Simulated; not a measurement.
# Bi4Nd2Au2, PBE: a self-consistent calculation at fixed positions

Program: an electronic-structure code (development build), plane waves with its own PAW datasets. The cell is strained, with displaced atoms. It was generated, and needn't be a real material.

## Input

Lengths are in Å, energies in eV and positions fractional. Keys for the starting density, mixing and convergence are left out.

```yaml
crystal:
  lattice:
    - [4.563298, -0.137197, 0.010664]
    - [-0.137197, 4.416691, -0.024728]
    - [0.022845, -0.052976, 9.370341]
  atoms:
    - { symbol: Bi, position: [0.258142, 0.264346, 0.824166] }
    - { symbol: Bi, position: [0.72428, 0.745406, 0.182351] }
    - { symbol: Nd, position: [0.73034, 0.752765, 0.762567] }
    - { symbol: Nd, position: [0.270449, 0.238683, 0.244004] }
    - { symbol: Bi, position: [0.75319, 0.280927, 0.501543] }
    - { symbol: Bi, position: [0.254993, 0.75659, 0.496367] }
    - { symbol: Au, position: [0.754269, 0.25965, 0.997067] }
    - { symbol: Au, position: [0.249009, 0.750637, 0.989222] }
kpoints:
  mp_grid: { grid: [4, 4, 2], shift: [0.0, 0.5, 0.5] }
magnetization:
  spin_polarized: true
scf:
  occupations: { method: cold, width: 0.1374 }
hamiltonian:
  pseudopotentials: { kind: paw }
  xc: pbe
basis:
  ecutwfc: 420
```

## Result

- Free energy: -90549.6348 eV per cell, -11318.7043 eV per atom (its zero depends on the PAW datasets)
- Energy extrapolated to zero smearing: -90549.6390 eV per cell
- Valence electrons: 126
- k-points at the start of the run: 16
- Spin: collinear
- Total spin moment of the cell: about -0.1 μB

Electrons near each atom are the smooth valence density's integral over a sphere (radii in Å: Bi 1.40, Nd 1.40, Au 1.40). The spheres may overlap, only waves up to 11 Å⁻¹ are summed, and the values aren't ionic charges. The spin moments are the program's own, from other spheres that don't overlap.

| Atom | Electrons | Spin moment, μB |
|---|---|---|
| Bi 1 | 13.12 | 0.01 |
| Bi 2 | 13.05 | -0.01 |
| Nd 3 | 11.69 | -3.24 |
| Nd 4 | 11.68 | 3.24 |
| Bi 5 | 12.97 | 0.00 |
| Bi 6 | 12.97 | 0.00 |
| Au 7 | 18.04 | 0.00 |
| Au 8 | 18.07 | 0.00 |

Long-wave Fourier components of the smooth valence density, as its integral over the cell times exp(-iG·r), in electrons:

| h k l | d, Å | Re | Im |
|---|---|---|---|
| 0 0 1 | 9.370 | 21.6 | 1.09 |
| 0 0 2 | 4.685 | 19.3 | 4.34 |
| 1 0 0 | 4.557 | -4.44 | -0.12 |
| 0 1 0 | 4.410 | -2.94 | 0.29 |
| 1 0 1 | 4.105 | 0.61 | 1.10 |
| 1 0 -1 | 4.091 | -1.57 | -1.13 |
| 0 1 -1 | 4.008 | -0.11 | 0.92 |
| 0 1 1 | 3.974 | 0.60 | -1.24 |
| 1 0 2 | 3.273 | 16.8 | 0.32 |
| 1 -1 0 | 3.270 | -10.8 | -1.10 |
| 1 0 -2 | 3.260 | -10.0 | -0.93 |
| 0 1 -2 | 3.229 | -11.7 | -0.04 |
| 0 1 2 | 3.194 | 7.65 | -0.85 |
| 0 0 3 | 3.123 | -10.8 | 3.95 |

This state isn't known to be the ground state. An open f shell has many self-consistent states, and a run often ends in a higher one.
